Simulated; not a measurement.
# Re4N8, PBE: a self-consistent calculation at fixed positions

Program: an electronic-structure code (development build), plane waves with its own PAW datasets. The cell is strained, with displaced atoms. It was generated, and needn't be a real material.

## Input

Lengths are in Å, energies in eV and positions fractional. Keys for the starting density, mixing and convergence are left out.

```yaml
crystal:
  lattice:
    - [3.641797, 2.0e-06, -0.0001]
    - [3.0e-06, 6.436047, 0.000116]
    - [-1.820161, 8.3e-05, 4.625207]
  atoms:
    - { symbol: Re, position: [0.353607, 0.342019, 0.187902] }
    - { symbol: Re, position: [0.635965, 0.837171, 0.302643] }
    - { symbol: Re, position: [0.636828, 0.655204, 0.798125] }
    - { symbol: Re, position: [0.340848, 0.152809, 0.705371] }
    - { symbol: "N", position: [0.202763, 0.038037, 0.029234] }
    - { symbol: "N", position: [0.820231, 0.540712, 0.469688] }
    - { symbol: "N", position: [0.788684, 0.96026, 0.968313] }
    - { symbol: "N", position: [0.202172, 0.456642, 0.533031] }
    - { symbol: "N", position: [0.256896, 0.630764, 0.026645] }
    - { symbol: "N", position: [0.744652, 0.137749, 0.474964] }
    - { symbol: "N", position: [0.74163, 0.368358, 0.969675] }
    - { symbol: "N", position: [0.26007, 0.865941, 0.523754] }
kpoints:
  mp_grid: { grid: [5, 3, 4], shift: [0.0, 0.0, 0.5] }
magnetization:
  spin_polarized: false
scf:
  occupations: { method: fermi_dirac }
  lower_state_search: "off"
hamiltonian:
  pseudopotentials: { kind: paw }
  xc: pbe
basis:
  ecutwfc: 420
```

## Result

- Free energy: -46541.8441 eV per cell, -3878.4870 eV per atom (its zero depends on the PAW datasets)
- Energy extrapolated to zero smearing: -46541.8266 eV per cell
- Valence electrons: 100
- k-points at the start of the run: 30
- Spin: not polarised

Electrons near each atom are the smooth valence density's integral over a sphere (radii in Å: Re 1.40, N 1.02). The spheres may overlap, only waves up to 11 Å⁻¹ are summed, and the values aren't ionic charges.

| Atom | Electrons |
|---|---|
| Re 1 | 14.28 |
| Re 2 | 14.29 |
| Re 3 | 14.32 |
| Re 4 | 14.38 |
| N 5 | 5.19 |
| N 6 | 5.24 |
| N 7 | 5.13 |
| N 8 | 5.27 |
| N 9 | 5.11 |
| N 10 | 5.04 |
| N 11 | 5.10 |
| N 12 | 5.11 |

Long-wave Fourier components of the smooth valence density, as the integral over the cell of the density times exp(-iG·r), in electrons:

| h k l | d, Å | Re | Im |
|---|---|---|---|
| 0 1 0 | 6.436 | -0.33 | 0.20 |
| 0 0 1 | 4.625 | 0.85 | 0.72 |
| 0 1 1 | 3.756 | -2.28 | -0.88 |
| 0 1 -1 | 3.756 | -3.20 | -1.30 |
| 1 0 0 | 3.389 | -18.7 | -1.26 |
| 1 0 -1 | 3.389 | -1.63 | -0.88 |
| 0 2 0 | 3.218 | -3.21 | -0.38 |
| 1 1 0 | 2.999 | -14.8 | -1.74 |
| 1 -1 0 | 2.998 | 14.3 | 0.70 |
| 1 -1 -1 | 2.998 | -3.99 | -1.31 |
| 1 1 -1 | 2.998 | -5.41 | 0.81 |
| 0 2 1 | 2.642 | 21.6 | 1.15 |
| 0 2 -1 | 2.642 | -21.0 | -0.69 |
| 1 0 1 | 2.353 | -0.61 | -0.28 |

This state isn't known to be the ground state.
